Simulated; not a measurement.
# DyCl4, PBE: a self-consistent calculation at fixed positions

Program: an electronic-structure code (development build), plane waves with its own PAW datasets. The system is an isolated atom, molecule or cluster in a periodic box.

## Input

Lengths are in Å, energies in eV and positions fractional. Keys for the starting density, mixing and convergence are left out.

```yaml
crystal:
  lattice:
    - [14.189774, 0.0, 0.0]
    - [0.0, 13.945508, 0.0]
    - [0.0, 0.0, 14.123654]
  atoms:
    - { symbol: Dy, position: [0.519300675, 0.519695689, 0.464848786], spin: 5 }
    - { symbol: Cl, position: [0.648578601, 0.642423191, 0.409518994] }
    - { symbol: Cl, position: [0.516880832, 0.357576809, 0.353066585] }
    - { symbol: Cl, position: [0.351421399, 0.601263349, 0.454766426] }
    - { symbol: Cl, position: [0.550432266, 0.467760685, 0.646933415] }
kpoints:
  mp_grid: { grid: [1, 1, 1], shift: [0.0, 0.0, 0.0] }
magnetization:
  spin_polarized: true
scf:
  occupations: { method: fermi_dirac, width: 0.0216 }
hamiltonian:
  pseudopotentials: { kind: paw }
  xc: pbe
basis:
  ecutwfc: 420
```

## Result

- Free energy: -14929.6386 eV per cell, -2985.9277 eV per atom (its zero depends on the PAW datasets)
- Energy extrapolated to zero smearing: -14929.6381 eV per cell
- Valence electrons: 48
- k-points at the start of the run: 1
- Spin: collinear
- Total spin moment of the cell: about 6.0 μB

Electrons near each atom are the smooth valence density's integral over a sphere (radii in Å: Dy 1.40, Cl 1.28). The spheres may overlap, only waves up to 11 Å⁻¹ are summed, and the values aren't ionic charges. The spin moments are the program's own, from other spheres that don't overlap.

| Atom | Electrons | Spin moment, μB |
|---|---|---|
| Dy 1 | 17.55 | 4.90 |
| Cl 2 | 6.10 | 0.18 |
| Cl 3 | 6.06 | 0.26 |
| Cl 4 | 6.09 | 0.20 |
| Cl 5 | 6.07 | 0.23 |

Long-wave Fourier components of the smooth valence density, as its integral over the cell times exp(-iG·r), in electrons:

| h k l | d, Å | Re | Im |
|---|---|---|---|
| 1 0 0 | 14.190 | -40.4 | 5.17 |
| 0 0 1 | 14.124 | -39.2 | -9.79 |
| 0 1 0 | 13.945 | -39.7 | 5.05 |
| 1 0 1 | 10.010 | 33.6 | 4.27 |
| 1 0 -1 | 10.010 | 32.1 | -10.7 |
| 1 1 0 | 9.946 | 33.9 | -4.99 |
| 1 -1 0 | 9.946 | 34.5 | -2.46 |
| 0 1 1 | 9.923 | 34.3 | -0.62 |
| 0 1 -1 | 9.923 | 31.6 | -12.3 |
| 1 1 1 | 8.132 | -27.7 | 2.22 |
| 1 1 -1 | 8.132 | -28.6 | 8.54 |
| 1 -1 1 | 8.132 | -28.5 | -6.54 |
| 1 -1 -1 | 8.132 | -28.4 | 4.88 |
| 2 0 0 | 7.095 | 24.5 | -9.23 |

This state isn't known to be the ground state.
